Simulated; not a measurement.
# TiTe, a composed functional: a self-consistent calculation at fixed positions

Program: an electronic-structure code (development build), plane waves with its own PAW datasets. The cell is a crystal's, with a point defect. It was generated, and needn't be a real material.

## Input

Lengths are in Å, energies in eV and positions fractional. Keys for the starting density, mixing and convergence are left out.

```yaml
crystal:
  lattice:
    - [3.775675, -0.000334, 0.000113]
    - [-1.888127, 3.269667, 5.2e-05]
    - [0.000196, 0.000218, 6.5414]
  atoms:
    - { symbol: Ti, position: [0.986993, 0.036778, 0.017419] }
    - { symbol: Te, position: [0.698728, 0.359708, 0.752144] }
kpoints:
  mp_grid: { grid: [3, 3, 2], shift: [0, 0, 0] }
magnetization:
  spin_polarized: false
scf:
  occupations: { method: gaussian, width: 0.0903 }
hamiltonian:
  pseudopotentials: { kind: paw }
  xc:
    exchange: pbe
    correlation: pbe
    exx: { coeff: 0.374, omega: 0.283 }
basis:
  ecutwfc: 420
```

## Result

The hybrid ran on the mesh above. Its free energy and density were then corrected to a 6×6×3 mesh, by adding the change that a PBE run showed between the two meshes.

- Free energy: -9484.6274 eV per cell, -4742.3137 eV per atom (its zero depends on the PAW datasets)
- Valence electrons: 28
- k-points at the start of the run: 10
- Spin: not polarised

Electrons near each atom are the smooth valence density's integral over a sphere (radii in Å: Ti 1.40, Te 1.40). The spheres may overlap, only waves up to 11 Å⁻¹ are summed, and the values aren't ionic charges.

| Atom | Electrons |
|---|---|
| Ti 1 | 10.48 |
| Te 2 | 14.14 |

Long-wave Fourier components of the smooth valence density, as its integral over the cell times exp(-iG·r), in electrons:

| h k l | d, Å | Re | Im |
|---|---|---|---|
| 0 0 1 | 6.541 | 10.6 | 13.0 |
| 0 0 2 | 3.271 | -2.41 | -1.20 |
| 1 -1 0 | 3.270 | 1.78 | -6.15 |
| 0 1 0 | 3.269 | 0.93 | -9.43 |
| 1 0 0 | 3.269 | 4.32 | 10.1 |
| 1 -1 1 | 2.925 | 14.5 | -3.35 |
| 1 -1 -1 | 2.925 | -1.50 | 7.53 |
| 1 0 1 | 2.925 | -1.81 | -2.85 |
| 0 1 1 | 2.925 | 13.7 | -8.10 |
| 0 1 -1 | 2.925 | -0.31 | 4.78 |
| 1 0 -1 | 2.924 | 15.6 | 4.18 |
| 1 -1 2 | 2.312 | 9.72 | 6.52 |
| 1 -1 -2 | 2.312 | 8.56 | 9.04 |
| 1 0 2 | 2.312 | 7.68 | -7.56 |

This state isn't known to be the ground state.
